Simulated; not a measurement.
# Cu2Bi4S8K2, PBEsol: a self-consistent calculation at fixed positions

Program: an electronic-structure code (development build), plane waves with its own PAW datasets. The cell matches entry 1527007 of the Crystallography Open Database, at 1.033 times its volume per atom.

## Input

Lengths are in Å, energies in eV and positions fractional. Keys for the starting density, mixing and convergence are left out.

```yaml
crystal:
  lattice:
    - [4.070552, 0.0, 0.0]
    - [2.035276, -6.958943, 0.0]
    - [0.0, 0.0, -14.412137]
  atoms:
    - { symbol: Cu, position: [0.1484, 0.7032, 0.5202] }
    - { symbol: Cu, position: [0.8516, 0.2968, 0.0202] }
    - { symbol: Bi, position: [0.38567, 0.22866, 0.82351] }
    - { symbol: Bi, position: [0.61433, 0.77134, 0.32351] }
    - { symbol: S, position: [0.2556, 0.4888, 0.368] }
    - { symbol: S, position: [0.7444, 0.5112, 0.868] }
    - { symbol: S, position: [0.2681, 0.4638, 0.637] }
    - { symbol: S, position: [0.7319, 0.5362, 0.137] }
    - { symbol: Bi, position: [0.65449, 0.69102, 0.70689] }
    - { symbol: Bi, position: [0.34551, 0.30898, 0.20689] }
    - { symbol: S, position: [0.0168, 0.9664, 0.7745] }
    - { symbol: S, position: [0.9832, 0.0336, 0.2745] }
    - { symbol: K, position: [0.1122, 0.7756, 0.9955] }
    - { symbol: K, position: [0.8878, 0.2244, 0.4955] }
    - { symbol: S, position: [0.4318, 0.1364, 0.0001] }
    - { symbol: S, position: [0.5682, 0.8636, 0.5001] }
kpoints:
  mp_grid: { grid: [5, 3, 2], shift: [0.0, 0.0, 0.0] }
magnetization:
  spin_polarized: false
scf:
  occupations: { method: fermi_dirac }
  lower_state_search: "off"
hamiltonian:
  pseudopotentials: { kind: paw }
  xc: pbesol
basis:
  ecutwfc: 420
```

## Result

- Free energy: -72265.6717 eV per cell, -4516.6045 eV per atom (its zero depends on the PAW datasets)
- Energy extrapolated to zero smearing: -72265.6660 eV per cell
- Valence electrons: 164
- k-points at the start of the run: 16
- Spin: not polarised

Electrons near each atom are the smooth valence density's integral over a sphere (radii in Å: Cu 1.40, Bi 1.40, S 1.32, K 1.40). The spheres may overlap, only waves up to 11 Å⁻¹ are summed, and the values aren't ionic charges.

| Atom | Electrons |
|---|---|
| Cu 1 | 18.54 |
| Cu 2 | 18.54 |
| Bi 3 | 12.63 |
| Bi 4 | 12.63 |
| S 5 | 5.25 |
| S 6 | 5.25 |
| S 7 | 5.26 |
| S 8 | 5.26 |
| Bi 9 | 12.62 |
| Bi 10 | 12.62 |
| S 11 | 5.21 |
| S 12 | 5.21 |
| K 13 | 7.82 |
| K 14 | 7.82 |
| S 15 | 5.33 |
| S 16 | 5.33 |

Long-wave Fourier components of the smooth valence density, as its integral over the cell times exp(-iG·r), in electrons:

| h k l | d, Å | Re | Im |
|---|---|---|---|
| 0 0 2 | 7.206 | 10.5 | 2.49 |
| 0 1 0 | 6.959 | -17.3 | 0.00 |
| 0 1 1 | 6.267 | -5.89 | -41.3 |
| 0 1 -1 | 6.267 | 5.89 | -41.3 |
| 0 1 2 | 5.006 | -2.48 | 11.7 |
| 0 1 -2 | 5.006 | -2.48 | -11.7 |
| 0 1 3 | 3.954 | -1.54 | 7.93 |
| 0 1 -3 | 3.954 | 1.54 | 7.93 |
| 1 0 0 | 3.907 | 2.16 | 0.00 |
| 1 1 0 | 3.907 | 2.16 | 0.00 |
| 1 0 1 | 3.771 | 0.41 | 14.0 |
| 1 0 -1 | 3.771 | -0.41 | 14.0 |
| 1 1 1 | 3.771 | -0.41 | -14.0 |
| 1 1 -1 | 3.771 | 0.41 | -14.0 |

This state isn't known to be the ground state.
